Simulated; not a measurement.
# Nb4Ge2Ga2N2, r2SCAN: a self-consistent calculation at fixed positions

Program: an electronic-structure code (development build), plane waves with its own PAW datasets. The cell is a known structure type with other elements put in, at an estimated volume. It was generated, and needn't be a real material.

## Input

Lengths are in Å, energies in eV and positions fractional. Keys for the starting density, mixing and convergence are left out.

```yaml
crystal:
  lattice:
    - [6.2947003, 0.0, 0.0]
    - [0.0, 3.65577098, 0.0]
    - [-2.61578667, 0.0, 7.6531708]
  atoms:
    - { symbol: Nb, position: [0.7962, 0.25, 0.0384] }
    - { symbol: Nb, position: [0.2038, 0.75, 0.9616] }
    - { symbol: Nb, position: [0.8108, 0.25, 0.6173] }
    - { symbol: Nb, position: [0.1892, 0.75, 0.3827] }
    - { symbol: Ge, position: [0.3403, 0.25, 0.7034] }
    - { symbol: Ge, position: [0.6597, 0.75, 0.2966] }
    - { symbol: Ga, position: [0.4609, 0.25, 0.2464] }
    - { symbol: Ga, position: [0.5391, 0.75, 0.7536] }
    - { symbol: "N", position: [0.185, 0.25, 0.174] }
    - { symbol: "N", position: [0.815, 0.75, 0.826] }
kpoints:
  mp_grid: { grid: [3, 5, 3], shift: [0.5, 0.5, 0.0] }
magnetization:
  spin_polarized: false
scf:
  occupations: { method: fermi_dirac, width: 0.0949 }
  lower_state_search: "off"
hamiltonian:
  pseudopotentials: { kind: paw }
  xc: r2scan
basis:
  ecutwfc: 500
```

## Result

- Free energy: -35203.3633 eV per cell, -3520.3363 eV per atom (its zero depends on the PAW datasets)
- Energy extrapolated to zero smearing: -35203.2249 eV per cell
- Valence electrons: 116
- k-points at the start of the run: 15
- Spin: not polarised

Electrons near each atom are the smooth valence density's integral over a sphere (radii in Å: Nb 1.40, Ge 1.40, Ga 1.40, N 1.02). The spheres may overlap, only waves up to 11 Å⁻¹ are summed, and the values aren't ionic charges.

| Atom | Electrons |
|---|---|
| Nb 1 | 11.01 |
| Nb 2 | 11.01 |
| Nb 3 | 10.97 |
| Nb 4 | 10.97 |
| Ge 5 | 13.36 |
| Ge 6 | 13.36 |
| Ga 7 | 13.56 |
| Ga 8 | 13.56 |
| N 9 | 5.02 |
| N 10 | 5.02 |

Long-wave Fourier components of the smooth valence density, as its integral over the cell times exp(-iG·r), in electrons:

| h k l | d, Å | Re | Im |
|---|---|---|---|
| 0 0 1 | 7.653 | 2.63 | 0.00 |
| 1 0 0 | 5.956 | -18.2 | 0.00 |
| 1 0 -1 | 5.673 | 6.13 | 0.00 |
| 1 0 1 | 4.101 | 4.14 | 0.00 |
| 1 0 -2 | 3.832 | 26.0 | 0.00 |
| 0 0 2 | 3.827 | -26.7 | 0.00 |
| 0 1 1 | 3.299 | 0.45 | 0.00 |
| 0 1 -1 | 3.299 | -0.45 | 0.00 |
| 2 0 -1 | 3.140 | 14.5 | 0.00 |
| 1 1 0 | 3.116 | -1.34 | 0.00 |
| 1 -1 0 | 3.116 | 1.34 | 0.00 |
| 1 1 -1 | 3.073 | -2.72 | 0.00 |
| 1 -1 -1 | 3.073 | 2.72 | 0.00 |
| 2 0 0 | 2.978 | -17.3 | 0.00 |

This state isn't known to be the ground state.
